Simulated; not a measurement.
# Pt3Ce3Zn3, BLYP +U: a self-consistent calculation at fixed positions

Program: an electronic-structure code (development build), plane waves with its own PAW datasets. The cell is a known structure type with other elements put in, at an estimated volume. It was generated, and needn't be a real material.

## Input

Lengths are in Å, energies in eV and positions fractional. Keys for the starting density, mixing and convergence are left out.

```yaml
crystal:
  lattice:
    - [7.577819, 0.0, 0.0]
    - [-3.78891, 6.562589, 0.0]
    - [0.0, 0.0, 4.153338]
  atoms:
    - { symbol: Pt, position: [0.0, 0.0, 0.0] }
    - { symbol: Ce, position: [0.41444, 0.0, 0.0] }
    - { symbol: Ce, position: [0.58556, 0.58556, 0.0] }
    - { symbol: Ce, position: [0.0, 0.41444, 0.0] }
    - { symbol: Zn, position: [0.7612, 0.0, 0.5] }
    - { symbol: Zn, position: [0.2388, 0.2388, 0.5] }
    - { symbol: Zn, position: [0.0, 0.7612, 0.5] }
    - { symbol: Pt, position: [0.6667, 0.3333, 0.5] }
    - { symbol: Pt, position: [0.3333, 0.6667, 0.5] }
kpoints:
  mp_grid: { grid: [3, 3, 4], shift: [0.0, 0.0, 0.5] }
magnetization:
  spin_polarized: false
scf:
  occupations: { method: fermi_dirac }
hamiltonian:
  pseudopotentials: { kind: paw }
  xc: blyp
  hubbard:
    projectors: all-electron-ortho-atomic
    sites: [{ species: Ce, l: f, u_eff: 2.95 }]
basis:
  ecutwfc: 420
```

## Result

- Free energy: -67421.5789 eV per cell, -7491.2865 eV per atom (its zero depends on the PAW datasets)
- Energy extrapolated to zero smearing: -67421.3282 eV per cell
- Valence electrons: 126
- k-points at the start of the run: 18 (the crystal's symmetry wasn't imposed)
- Spin: not polarised

Electrons near each atom are the smooth valence density's integral over a sphere (radii in Å: Pt 1.40, Ce 1.40, Zn 1.40). The spheres may overlap, only waves up to 11 Å⁻¹ are summed, and the values aren't ionic charges.

| Atom | Electrons |
|---|---|
| Pt 1 | 16.95 |
| Ce 2 | 9.27 |
| Ce 3 | 9.27 |
| Ce 4 | 9.27 |
| Zn 5 | 11.18 |
| Zn 6 | 11.19 |
| Zn 7 | 11.18 |
| Pt 8 | 17.00 |
| Pt 9 | 17.00 |

Eigenvalues of the Hubbard occupation matrices (for one spin):

- Ce 2 4f: 0.01 0.01 0.01 0.02 0.02 0.03 0.43
- Ce 3 4f: 0.01 0.01 0.01 0.02 0.02 0.03 0.44
- Ce 4 4f: 0.01 0.01 0.01 0.02 0.02 0.03 0.43

Long-wave Fourier components of the smooth valence density, as the integral over the cell of the density times exp(-iG·r), in electrons:

| h k l | d, Å | Re | Im |
|---|---|---|---|
| 0 1 0 | 6.563 | 5.70 | 0.00 |
| 1 -1 0 | 6.563 | 5.69 | 0.00 |
| 1 0 0 | 6.563 | 5.70 | 0.00 |
| 0 0 1 | 4.153 | -22.3 | 0.00 |
| 1 -2 0 | 3.789 | 23.3 | 5.57 |
| 1 1 0 | 3.789 | 23.3 | 5.56 |
| 2 -1 0 | 3.789 | 23.3 | -5.57 |
| 0 1 1 | 3.510 | 10.3 | 0.00 |
| 0 1 -1 | 3.510 | 10.3 | 0.00 |
| 1 -1 1 | 3.510 | 10.3 | 0.00 |
| 1 -1 -1 | 3.510 | 10.3 | 0.00 |
| 1 0 1 | 3.510 | 10.3 | 0.00 |
| 1 0 -1 | 3.510 | 10.3 | 0.00 |
| 0 2 0 | 3.281 | 1.51 | 0.00 |

This state isn't known to be the ground state. Spin polarisation was switched off, and a magnetic state may lie much lower.
